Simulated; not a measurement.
# Rb2F5V2, PBE: a self-consistent calculation at fixed positions

Program: an electronic-structure code (development build), plane waves with its own PAW datasets. The cell is a crystal's, with a point defect. It was generated, and needn't be a real material.

## Input

Lengths are in Å, energies in eV and positions fractional. Keys for the starting density, mixing and convergence are left out.

```yaml
crystal:
  lattice:
    - [4.307317, 0.003305, -4.345034]
    - [-0.002257, 4.295349, -0.005561]
    - [4.294043, -0.007818, 4.33176]
  atoms:
    - { symbol: Rb, position: [0.995286, 0.04047, 0.992694] }
    - { symbol: Rb, position: [0.517293, 0.03465, 0.500424] }
    - { symbol: F, position: [0.191988, 0.584578, 0.24327] }
    - { symbol: F, position: [0.753047, 0.447859, 0.739507] }
    - { symbol: F, position: [0.225685, 0.471558, 0.748874] }
    - { symbol: F, position: [0.026427, 0.954729, 0.462145] }
    - { symbol: F, position: [0.488158, 0.013241, 0.998007] }
    - { symbol: V, position: [0.026526, 0.452628, 0.551776] }
    - { symbol: V, position: [0.510665, 0.529935, 0.995701] }
kpoints:
  mp_grid: { grid: [3, 4, 3], shift: [0.0, 0.5, 0.0] }
magnetization:
  spin_polarized: false
scf:
  occupations: { method: fermi_dirac }
  lower_state_search: "off"
hamiltonian:
  pseudopotentials: { kind: paw }
  xc: pbe
basis:
  ecutwfc: 420
```

## Result

- Free energy: -16402.5638 eV per cell, -1822.5071 eV per atom (its zero depends on the PAW datasets)
- Energy extrapolated to zero smearing: -16402.2812 eV per cell
- Valence electrons: 79
- k-points at the start of the run: 18
- Spin: not polarised

Electrons near each atom are the smooth valence density's integral over a sphere (radii in Å: Rb 1.40, F 0.96, V 1.40). The spheres may overlap, only waves up to 11 Å⁻¹ are summed, and the values aren't ionic charges.

| Atom | Electrons |
|---|---|
| Rb 1 | 7.49 |
| Rb 2 | 7.48 |
| F 3 | 6.66 |
| F 4 | 6.71 |
| F 5 | 6.80 |
| F 6 | 6.67 |
| F 7 | 6.69 |
| V 8 | 12.70 |
| V 9 | 11.81 |

Long-wave Fourier components of the smooth valence density, as its integral over the cell times exp(-iG·r), in electrons:

| h k l | d, Å | Re | Im |
|---|---|---|---|
| 1 0 0 | 6.118 | 3.34 | -7.75 |
| 0 0 1 | 6.099 | 0.61 | 9.17 |
| 1 0 -1 | 4.338 | -14.3 | 1.26 |
| 1 0 1 | 4.301 | -25.5 | 2.22 |
| 0 1 0 | 4.295 | -13.4 | -2.51 |
| 1 1 0 | 3.517 | 0.83 | 3.34 |
| 0 1 -1 | 3.516 | -7.48 | 12.4 |
| 1 -1 0 | 3.514 | -6.14 | 6.47 |
| 0 1 1 | 3.508 | 6.95 | -7.93 |
| 2 0 0 | 3.059 | 20.5 | -10.8 |
| 1 1 -1 | 3.056 | 7.28 | 1.25 |
| 0 0 2 | 3.050 | 17.4 | -2.94 |
| 1 -1 -1 | 3.048 | 12.3 | 1.72 |
| 1 -1 1 | 3.041 | 14.5 | 0.30 |

This state isn't known to be the ground state.
